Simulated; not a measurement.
# HfGe6Fe6, r2SCAN: a self-consistent calculation at fixed positions

Program: an electronic-structure code (development build), plane waves with its own PAW datasets. The cell is strained, with displaced atoms. It was generated, and needn't be a real material.

## Input

Lengths are in Å, energies in eV and positions fractional. Keys for the starting density, mixing and convergence are left out.

```yaml
crystal:
  lattice:
    - [5.143126, -0.002957, 0.020219]
    - [-2.574124, 4.441083, -0.003214]
    - [0.03225, 0.0127, 8.191788]
  atoms:
    - { symbol: Hf, position: [0.981607, 0.996954, 0.999514] }
    - { symbol: Ge, position: [0.273522, 0.635413, 0.481078] }
    - { symbol: Ge, position: [0.640107, 0.31565, 0.522313] }
    - { symbol: Ge, position: [0.310172, 0.616512, 0.028012] }
    - { symbol: Ge, position: [0.647356, 0.243191, 0.991287] }
    - { symbol: Ge, position: [0.013034, 0.029029, 0.339921] }
    - { symbol: Ge, position: [0.993192, 0.056438, 0.654535] }
    - { symbol: Fe, position: [0.483046, 0.988141, 0.246599] }
    - { symbol: Fe, position: [0.529788, 0.570656, 0.266438] }
    - { symbol: Fe, position: [0.013866, 0.454699, 0.269445] }
    - { symbol: Fe, position: [0.009381, 0.55111, 0.750764] }
    - { symbol: Fe, position: [0.495793, 0.500465, 0.743694] }
    - { symbol: Fe, position: [0.46664, 0.983513, 0.758573] }
kpoints:
  mp_grid: { grid: [4, 4, 3], shift: [0.0, 0.5, 0.0] }
magnetization:
  spin_polarized: false
scf:
  occupations: { method: gaussian, width: 0.2103 }
  lower_state_search: "off"
hamiltonian:
  pseudopotentials: { kind: paw }
  xc: r2scan
basis:
  ecutwfc: 500
```

## Result

- Free energy: -68460.7325 eV per cell, -5266.2102 eV per atom (its zero depends on the PAW datasets)
- Energy extrapolated to zero smearing: -68460.5382 eV per cell
- Valence electrons: 206
- k-points at the start of the run: 24
- Spin: not polarised

Electrons near each atom are the smooth valence density's integral over a sphere (radii in Å: Hf 1.40, Ge 1.40, Fe 1.40). The spheres may overlap, only waves up to 11 Å⁻¹ are summed, and the values aren't ionic charges.

| Atom | Electrons |
|---|---|
| Hf 1 | 23.87 |
| Ge 2 | 13.41 |
| Ge 3 | 13.12 |
| Ge 4 | 13.29 |
| Ge 5 | 13.30 |
| Ge 6 | 13.19 |
| Ge 7 | 13.03 |
| Fe 8 | 16.06 |
| Fe 9 | 16.06 |
| Fe 10 | 16.34 |
| Fe 11 | 15.97 |
| Fe 12 | 15.88 |
| Fe 13 | 16.06 |

Long-wave Fourier components of the smooth valence density, as its integral over the cell times exp(-iG·r), in electrons:

| h k l | d, Å | Re | Im |
|---|---|---|---|
| 0 0 1 | 8.192 | 7.05 | -1.35 |
| 1 -1 0 | 4.453 | -9.18 | 13.9 |
| 1 0 0 | 4.448 | -2.85 | -6.13 |
| 0 1 0 | 4.440 | -1.76 | -2.63 |
| 0 0 2 | 4.096 | -23.8 | 2.60 |
| 1 0 1 | 3.923 | 2.88 | 2.81 |
| 1 -1 1 | 3.921 | 20.1 | 2.81 |
| 0 1 1 | 3.908 | 19.8 | 1.40 |
| 1 -1 -1 | 3.903 | -7.87 | 3.68 |
| 0 1 -1 | 3.898 | 13.4 | 1.72 |
| 1 0 -1 | 3.895 | 7.28 | 3.91 |
| 1 0 2 | 3.026 | 17.2 | 5.47 |
| 1 -1 2 | 3.022 | 11.3 | -2.46 |
| 0 1 2 | 3.015 | 11.4 | -11.1 |

This state isn't known to be the ground state.
